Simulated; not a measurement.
# Ti4Zr6Si6, r2SCAN: a self-consistent calculation at fixed positions

Program: an electronic-structure code (development build), plane waves with its own PAW datasets. The cell is a known structure type with other elements put in, then strained and with its atoms displaced. It was generated, and needn't be a real material.

## Input

Lengths are in Å, energies in eV and positions fractional. Keys for the starting density, mixing and convergence are left out.

```yaml
crystal:
  lattice:
    - [7.685565, -0.028862, 0.022404]
    - [-3.867778, 6.458795, 0.096302]
    - [0.015582, 0.086335, 5.281614]
  atoms:
    - { symbol: Ti, position: [0.333409, 0.674288, 0.00617] }
    - { symbol: Ti, position: [0.673949, 0.318355, 0.499069] }
    - { symbol: Ti, position: [0.667184, 0.317413, 0.037654] }
    - { symbol: Ti, position: [0.340838, 0.676911, 0.518419] }
    - { symbol: Zr, position: [0.239196, 0.996688, 0.268444] }
    - { symbol: Zr, position: [0.249666, 0.249379, 0.746858] }
    - { symbol: Zr, position: [0.992355, 0.244166, 0.246687] }
    - { symbol: Zr, position: [0.770956, 0.0047, 0.762519] }
    - { symbol: Zr, position: [0.761239, 0.762138, 0.223511] }
    - { symbol: Zr, position: [0.014575, 0.754937, 0.74184] }
    - { symbol: Si, position: [0.591617, 0.982687, 0.26897] }
    - { symbol: Si, position: [0.611774, 0.620079, 0.762035] }
    - { symbol: Si, position: [0.98561, 0.601131, 0.279067] }
    - { symbol: Si, position: [0.399627, 0.007599, 0.742324] }
    - { symbol: Si, position: [0.391332, 0.399194, 0.253871] }
    - { symbol: Si, position: [0.970261, 0.371005, 0.748292] }
kpoints:
  mp_grid: { grid: [3, 3, 4], shift: [0.0, 0.5, 0.0] }
magnetization:
  spin_polarized: false
scf:
  occupations: { method: fermi_dirac }
  lower_state_search: "off"
hamiltonian:
  pseudopotentials: { kind: paw }
  xc: r2scan
basis:
  ecutwfc: 500
```

## Result

- Free energy: -39033.5529 eV per cell, -2439.5971 eV per atom (its zero depends on the PAW datasets)
- Energy extrapolated to zero smearing: -39033.4035 eV per cell
- Valence electrons: 144
- k-points at the start of the run: 19
- Spin: not polarised

Electrons near each atom are the smooth valence density's integral over a sphere (radii in Å: Ti 1.40, Zr 1.40, Si 1.40). The spheres may overlap, only waves up to 11 Å⁻¹ are summed, and the values aren't ionic charges.

| Atom | Electrons |
|---|---|
| Ti 1 | 11.10 |
| Ti 2 | 11.29 |
| Ti 3 | 11.17 |
| Ti 4 | 11.18 |
| Zr 5 | 10.22 |
| Zr 6 | 10.16 |
| Zr 7 | 10.21 |
| Zr 8 | 10.36 |
| Zr 9 | 10.24 |
| Zr 10 | 10.22 |
| Si 11 | 3.87 |
| Si 12 | 3.69 |
| Si 13 | 3.83 |
| Si 14 | 3.82 |
| Si 15 | 3.68 |
| Si 16 | 3.88 |

Long-wave Fourier components of the smooth valence density, as its integral over the cell times exp(-iG·r), in electrons:

| h k l | d, Å | Re | Im |
|---|---|---|---|
| 1 -1 0 | 6.623 | -6.47 | 1.19 |
| 1 0 0 | 6.578 | -2.02 | 0.78 |
| 0 1 0 | 6.442 | 0.16 | -0.42 |
| 0 0 1 | 5.279 | -0.35 | -1.43 |
| 1 0 1 | 4.162 | 2.90 | 3.23 |
| 1 -1 -1 | 4.152 | 4.32 | 1.36 |
| 0 1 1 | 4.151 | -2.24 | 1.42 |
| 1 -1 1 | 4.105 | -0.10 | 3.13 |
| 1 0 -1 | 4.074 | -3.29 | 1.72 |
| 0 1 -1 | 4.019 | 1.60 | 0.53 |
| 2 -1 0 | 3.843 | 13.5 | -2.16 |
| 1 -2 0 | 3.761 | 15.4 | -2.06 |
| 1 1 0 | 3.736 | 17.7 | -0.03 |
| 2 -2 0 | 3.311 | -20.5 | 2.86 |

This state isn't known to be the ground state.
